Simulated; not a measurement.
# Bi2O9SrTa2, LDA: a self-consistent calculation at fixed positions

Program: an electronic-structure code (development build), plane waves with its own PAW datasets. The cell matches entry 1531920 of the Crystallography Open Database, at 1.000 times its volume per atom.

## Input

Lengths are in Å, energies in eV and positions fractional. Keys for the starting density, mixing and convergence are left out.

```yaml
crystal:
  lattice:
    - [-1.9635, 1.9635, 12.571]
    - [1.9635, -1.9635, 12.571]
    - [1.9635, 1.9635, -12.571]
  atoms:
    - { symbol: Bi, position: [0.2007, 0.2007, 0.0] }
    - { symbol: Bi, position: [0.7993, 0.7993, 0.0] }
    - { symbol: O, position: [0.5, 0.5, 0.0] }
    - { symbol: O, position: [0.3479, 0.3479, 0.0] }
    - { symbol: O, position: [0.6521, 0.6521, 0.0] }
    - { symbol: Sr, position: [0.0, 0.0, 0.0] }
    - { symbol: O, position: [0.75, 0.25, 0.5] }
    - { symbol: O, position: [0.25, 0.75, 0.5] }
    - { symbol: O, position: [0.5756, 0.0756, 0.5] }
    - { symbol: O, position: [0.0756, 0.5756, 0.5] }
    - { symbol: O, position: [0.4244, 0.9244, 0.5] }
    - { symbol: O, position: [0.9244, 0.4244, 0.5] }
    - { symbol: Ta, position: [0.414, 0.414, 0.0] }
    - { symbol: Ta, position: [0.586, 0.586, 0.0] }
kpoints:
  mp_grid: { grid: [5, 5, 6], shift: [0.0, 0.0, 0.0] }
magnetization:
  spin_polarized: false
scf:
  occupations: { method: fermi_dirac }
  lower_state_search: "off"
hamiltonian:
  pseudopotentials: { kind: paw }
  xc: lda
basis:
  ecutwfc: 420
```

## Result

- Free energy: -51987.6954 eV per cell, -3713.4068 eV per atom (its zero depends on the PAW datasets)
- Energy extrapolated to zero smearing: -51987.6837 eV per cell
- Valence electrons: 120
- k-points at the start of the run: 48
- Spin: not polarised

Electrons near each atom are the smooth valence density's integral over a sphere (radii in Å: Bi 1.40, O 0.95, Sr 1.40, Ta 1.40). The spheres may overlap, only waves up to 11 Å⁻¹ are summed, and the values aren't ionic charges.

| Atom | Electrons |
|---|---|
| Bi 1 | 12.56 |
| Bi 2 | 12.56 |
| O 3 | 5.68 |
| O 4 | 5.88 |
| O 5 | 5.88 |
| Sr 6 | 8.06 |
| O 7 | 5.62 |
| O 8 | 5.62 |
| O 9 | 5.77 |
| O 10 | 5.77 |
| O 11 | 5.77 |
| O 12 | 5.77 |
| Ta 13 | 12.68 |
| Ta 14 | 12.68 |

Long-wave Fourier components of the smooth valence density, as its integral over the cell times exp(-iG·r), in electrons:

| h k l | d, Å | Re | Im |
|---|---|---|---|
| 1 1 -1 | 12.571 | 1.91 | 0.00 |
| 2 2 -2 | 6.285 | 5.04 | 0.00 |
| 3 3 -3 | 4.190 | -21.3 | 0.00 |
| 1 0 -1 | 3.880 | -13.2 | 0.00 |
| 0 1 0 | 3.880 | -13.2 | 0.00 |
| 0 1 -1 | 3.880 | -13.2 | 0.00 |
| 1 0 0 | 3.880 | -13.2 | 0.00 |
| 2 1 -2 | 3.556 | -3.70 | 0.00 |
| 1 2 -2 | 3.556 | -3.70 | 0.00 |
| 1 2 -1 | 3.556 | -3.70 | 0.00 |
| 2 1 -1 | 3.556 | -3.70 | 0.00 |
| 4 4 -4 | 3.143 | -11.9 | 0.00 |
| 2 3 -3 | 3.095 | 27.7 | 0.00 |
| 3 2 -3 | 3.095 | 27.7 | 0.00 |

This state isn't known to be the ground state.
